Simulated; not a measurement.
# O4F3Sb4, a composed functional: a self-consistent calculation at fixed positions

Program: an electronic-structure code (development build), plane waves with its own PAW datasets. The cell is a crystal's, with a point defect. It was generated, and needn't be a real material.

## Input

Lengths are in Å, energies in eV and positions fractional. Keys for the starting density, mixing and convergence are left out.

```yaml
crystal:
  lattice:
    - [8.719945, 0.062564, -0.003667]
    - [0.028902, 4.108942, 0.03802]
    - [-0.002266, 0.050857, 5.395084]
  atoms:
    - { symbol: O, position: [0.048108, 0.728029, 0.094615] }
    - { symbol: O, position: [0.443548, 0.268546, 0.581051] }
    - { symbol: O, position: [0.554875, 0.736854, 0.416425] }
    - { symbol: O, position: [0.948315, 0.251756, 0.910511] }
    - { symbol: F, position: [0.260436, 0.261154, 0.05271] }
    - { symbol: F, position: [0.232421, 0.747359, 0.553278] }
    - { symbol: F, position: [0.758431, 0.255116, 0.465265] }
    - { symbol: Sb, position: [0.077407, 0.263702, 0.204156] }
    - { symbol: Sb, position: [0.425305, 0.753014, 0.709572] }
    - { symbol: Sb, position: [0.56569, 0.271838, 0.295334] }
    - { symbol: Sb, position: [0.924094, 0.737203, 0.799788] }
kpoints:
  mp_grid: { grid: [2, 5, 4], shift: [0.0, 0.0, 0.5] }
magnetization:
  spin_polarized: false
scf:
  occupations: { method: gaussian, width: 0.0471 }
  lower_state_search: "off"
hamiltonian:
  pseudopotentials: { kind: paw }
  xc:
    exchange: { pbe: { weight: 1.0, kappa: 0.69, mu: 0.2279 } }
    correlation: pbesol
basis:
  ecutwfc: 420
```

## Result

- Free energy: -30696.3602 eV per cell, -2790.5782 eV per atom (its zero depends on the PAW datasets)
- Energy extrapolated to zero smearing: -30696.3582 eV per cell
- Valence electrons: 105
- k-points at the start of the run: 20
- Spin: not polarised

Electrons near each atom are the smooth valence density's integral over a sphere (radii in Å: O 0.95, F 0.96, Sb 1.40). The spheres may overlap, only waves up to 11 Å⁻¹ are summed, and the values aren't ionic charges.

| Atom | Electrons |
|---|---|
| O 1 | 5.83 |
| O 2 | 5.83 |
| O 3 | 5.80 |
| O 4 | 5.78 |
| F 5 | 6.81 |
| F 6 | 6.75 |
| F 7 | 6.74 |
| Sb 8 | 13.78 |
| Sb 9 | 13.48 |
| Sb 10 | 13.61 |
| Sb 11 | 13.29 |

Long-wave Fourier components of the smooth valence density, as its integral over the cell times exp(-iG·r), in electrons:

| h k l | d, Å | Re | Im |
|---|---|---|---|
| 1 0 0 | 8.719 | 0.42 | -7.44 |
| 0 0 1 | 5.394 | -5.99 | -1.51 |
| 1 0 -1 | 4.590 | 26.5 | -6.25 |
| 1 0 1 | 4.585 | 27.6 | -5.45 |
| 2 0 0 | 4.360 | 25.0 | 1.07 |
| 0 1 0 | 4.108 | -5.53 | -5.95 |
| 1 1 0 | 3.737 | 4.64 | 0.91 |
| 1 -1 0 | 3.696 | -4.92 | -0.97 |
| 2 0 -1 | 3.393 | 40.4 | 1.47 |
| 2 0 1 | 3.389 | -29.1 | 1.93 |
| 0 1 1 | 3.298 | -31.3 | -2.90 |
| 0 1 -1 | 3.239 | 30.8 | -6.51 |
| 1 1 1 | 3.096 | -16.0 | 2.77 |
| 1 -1 -1 | 3.074 | 13.5 | 4.53 |

This state isn't known to be the ground state.
